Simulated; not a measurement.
# FICl2Na2, PBE: a self-consistent calculation at fixed positions

Program: an electronic-structure code (development build), plane waves with its own PAW datasets. The system is an isolated atom, molecule or cluster in a periodic box.

## Input

Lengths are in Å, energies in eV and positions fractional. Keys for the starting density, mixing and convergence are left out.

```yaml
crystal:
  lattice:
    - [14.929373, 0.0, 0.0]
    - [0.0, 14.929373, 0.0]
    - [0.0, 0.0, 14.929373]
  atoms:
    - { symbol: F, position: [0.5, 0.5, 0.5] }
    - { symbol: I, position: [0.350932517, 0.499399381, 0.5] }
    - { symbol: Cl, position: [0.350932517, 0.418348239, 0.603238082] }
    - { symbol: Cl, position: [0.350932517, 0.418348239, 0.396761918] }
    - { symbol: Na, position: [0.350932517, 0.249579623, 0.636702969] }
    - { symbol: Na, position: [0.350932517, 0.249579623, 0.363297031] }
kpoints:
  mp_grid: { grid: [1, 1, 1], shift: [0.0, 0.0, 0.0] }
magnetization:
  spin_polarized: false
scf:
  occupations: { method: fermi_dirac }
  lower_state_search: "off"
hamiltonian:
  pseudopotentials: { kind: paw }
  xc: pbe
basis:
  ecutwfc: 420
```

## Result

- Free energy: -13444.1490 eV per cell, -2240.6915 eV per atom (its zero depends on the PAW datasets)
- Energy extrapolated to zero smearing: -13444.0126 eV per cell
- Valence electrons: 56
- k-points at the start of the run: 1
- Spin: not polarised

Electrons near each atom are the smooth valence density's integral over a sphere (radii in Å: F 0.96, I 1.40, Cl 1.28, Na 1.40). The spheres may overlap, only waves up to 11 Å⁻¹ are summed, and the values aren't ionic charges.

| Atom | Electrons |
|---|---|
| F 1 | 6.65 |
| I 2 | 16.04 |
| Cl 3 | 6.66 |
| Cl 4 | 6.66 |
| Na 5 | 8.21 |
| Na 6 | 8.21 |

Long-wave Fourier components of the smooth valence density, as its integral over the cell times exp(-iG·r), in electrons:

| h k l | d, Å | Re | Im |
|---|---|---|---|
| 0 0 1 | 14.929 | -46.0 | 0.00 |
| 0 1 0 | 14.929 | -35.5 | -24.1 |
| 1 0 0 | 14.929 | -35.3 | -38.1 |
| 0 1 1 | 10.557 | 32.3 | 16.5 |
| 0 1 -1 | 10.557 | 32.3 | 16.5 |
| 1 0 1 | 10.557 | 29.5 | 30.4 |
| 1 0 -1 | 10.557 | 29.5 | 30.4 |
| 1 1 0 | 10.557 | 4.35 | 35.9 |
| 1 -1 0 | 10.557 | 42.5 | 8.05 |
| 1 1 1 | 8.620 | -8.56 | -29.1 |
| 1 1 -1 | 8.620 | -8.56 | -29.1 |
| 1 -1 1 | 8.620 | -34.6 | -10.1 |
| 1 -1 -1 | 8.620 | -34.6 | -10.1 |
| 0 0 2 | 7.465 | 23.5 | 0.00 |

This state isn't known to be the ground state.
